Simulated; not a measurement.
# Bi2O4BrLu, PBE: a self-consistent calculation at fixed positions

Program: an electronic-structure code (development build), plane waves with its own PAW datasets. The cell is a known structure type with other elements put in, then strained and with its atoms displaced. It was generated, and needn't be a real material.

## Input

Lengths are in Å, energies in eV and positions fractional. Keys for the starting density, mixing and convergence are left out.

```yaml
crystal:
  lattice:
    - [3.909245, -0.005786, 0.066435]
    - [-0.005786, 3.910406, 0.024614]
    - [0.157352, 0.058299, 9.308041]
  atoms:
    - { symbol: Bi, position: [0.526414, 0.539988, 0.732999] }
    - { symbol: Bi, position: [0.511501, 0.512163, 0.269704] }
    - { symbol: O, position: [0.495189, 0.986236, 0.836103] }
    - { symbol: O, position: [0.008474, 0.53856, 0.841932] }
    - { symbol: O, position: [0.486275, 0.955583, 0.128685] }
    - { symbol: O, position: [0.988973, 0.460827, 0.153181] }
    - { symbol: Br, position: [0.99638, 0.013489, 0.505239] }
    - { symbol: Lu, position: [0.067797, 0.007147, 0.000175] }
kpoints:
  mp_grid: { grid: [5, 5, 2], shift: [0.5, 0.5, 0.0] }
magnetization:
  spin_polarized: false
scf:
  occupations: { method: fermi_dirac }
  lower_state_search: "off"
hamiltonian:
  pseudopotentials: { kind: paw }
  xc: pbe
basis:
  ecutwfc: 420
```

## Result

- Free energy: -44583.1563 eV per cell, -5572.8945 eV per atom (its zero depends on the PAW datasets)
- Energy extrapolated to zero smearing: -44583.1563 eV per cell
- Valence electrons: 86
- k-points at the start of the run: 26
- Spin: not polarised

Electrons near each atom are the smooth valence density's integral over a sphere (radii in Å: Bi 1.40, O 0.95, Br 1.40, Lu 1.40). The spheres may overlap, only waves up to 11 Å⁻¹ are summed, and the values aren't ionic charges.

| Atom | Electrons |
|---|---|
| Bi 1 | 12.90 |
| Bi 2 | 12.70 |
| O 3 | 5.76 |
| O 4 | 5.69 |
| O 5 | 5.71 |
| O 6 | 5.68 |
| Br 7 | 6.06 |
| Lu 8 | 22.98 |

Long-wave Fourier components of the smooth valence density, as its integral over the cell times exp(-iG·r), in electrons:

| h k l | d, Å | Re | Im |
|---|---|---|---|
| 0 0 1 | 9.303 | 27.7 | 1.15 |
| 0 0 2 | 4.652 | -2.51 | -0.78 |
| 0 1 0 | 3.910 | 4.55 | 3.77 |
| 1 0 0 | 3.908 | 2.59 | -6.17 |
| 1 0 1 | 3.647 | 14.6 | -8.92 |
| 0 1 1 | 3.621 | 14.8 | 1.36 |
| 0 1 -1 | 3.589 | 20.7 | -0.72 |
| 1 0 -1 | 3.560 | 15.7 | -7.95 |
| 0 0 3 | 3.101 | 2.87 | -3.15 |
| 1 0 2 | 3.043 | 33.4 | -8.84 |
| 0 1 2 | 3.012 | 35.3 | -4.47 |
| 0 1 -2 | 2.975 | 36.6 | -2.93 |
| 1 0 -2 | 2.943 | 31.6 | -8.58 |
| 1 -1 0 | 2.768 | 15.0 | -4.22 |

This state isn't known to be the ground state.
